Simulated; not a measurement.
# O3TbCr, CAM-B3LYP: a self-consistent calculation at fixed positions

Program: an electronic-structure code (development build), plane waves with its own PAW datasets. The cell is a known structure type with other elements put in, at an estimated volume. It was generated, and needn't be a real material.

## Input

Lengths are in Å, energies in eV and positions fractional. Keys for the starting density, mixing and convergence are left out.

```yaml
crystal:
  lattice:
    - [3.81783, 0.0, 0.0]
    - [0.0, 3.81783, 0.0]
    - [0.0, 0.0, 3.81783]
  atoms:
    - { symbol: O, position: [0.5, 0.5, 0.0], spin: 0.0 }
    - { symbol: O, position: [0.0, 0.5, 0.5], spin: 0.0 }
    - { symbol: O, position: [0.5, 0.0, 0.5], spin: 0.0 }
    - { symbol: Tb, position: [0.0, 0.0, 0.0], spin: 6.0 }
    - { symbol: Cr, position: [0.5, 0.5, 0.5], spin: -3.0 }
kpoints:
  mp_grid: { grid: [5, 5, 5], shift: [0, 0, 0] }
magnetization:
  spin_polarized: true
scf:
  occupations: { method: fermi_dirac, width: 0.0244 }
hamiltonian:
  pseudopotentials: { kind: paw }
  xc: cam_b3lyp
basis:
  ecutwfc: 420
```

## Result

- Free energy: -15066.5945 eV per cell, -3013.3189 eV per atom (its zero depends on the PAW datasets)
- Energy extrapolated to zero smearing: -15066.5945 eV per cell
- Valence electrons: 51
- k-points at the start of the run: 10
- Spin: collinear
- Total spin moment of the cell: about 3.0 μB

Electrons near each atom are the smooth valence density's integral over a sphere (radii in Å: O 0.95, Tb 1.40, Cr 1.40). The spheres may overlap, only waves up to 11 Å⁻¹ are summed, and the values aren't ionic charges. The spin moments are the program's own, from other spheres that don't overlap.

| Atom | Electrons | Spin moment, μB |
|---|---|---|
| O 1 | 5.82 | -0.05 |
| O 2 | 5.82 | -0.05 |
| O 3 | 5.82 | -0.05 |
| Tb 4 | 16.37 | 5.96 |
| Cr 5 | 14.82 | -2.34 |

Long-wave Fourier components of the smooth valence density, as the integral over the cell of the density times exp(-iG·r), in electrons:

| h k l | d, Å | Re | Im |
|---|---|---|---|
| 0 0 1 | 3.818 | -2.39 | 0.00 |
| 0 1 0 | 3.818 | -2.39 | 0.00 |
| 1 0 0 | 3.818 | -2.39 | 0.00 |
| 0 1 1 | 2.700 | 14.9 | 0.00 |
| 0 1 -1 | 2.700 | 14.9 | 0.00 |
| 1 0 1 | 2.700 | 14.9 | 0.00 |
| 1 0 -1 | 2.700 | 14.9 | 0.00 |
| 1 1 0 | 2.700 | 14.9 | 0.00 |
| 1 -1 0 | 2.700 | 14.9 | 0.00 |
| 1 1 1 | 2.204 | 11.7 | 0.00 |
| 1 1 -1 | 2.204 | 11.7 | 0.00 |
| 1 -1 1 | 2.204 | 11.7 | 0.00 |
| 1 -1 -1 | 2.204 | 11.7 | 0.00 |
| 0 0 2 | 1.909 | 22.0 | 0.00 |

This state isn't known to be the ground state. A hybrid can settle in a wrong state on a partly filled d or f shell, so these values are doubtful.
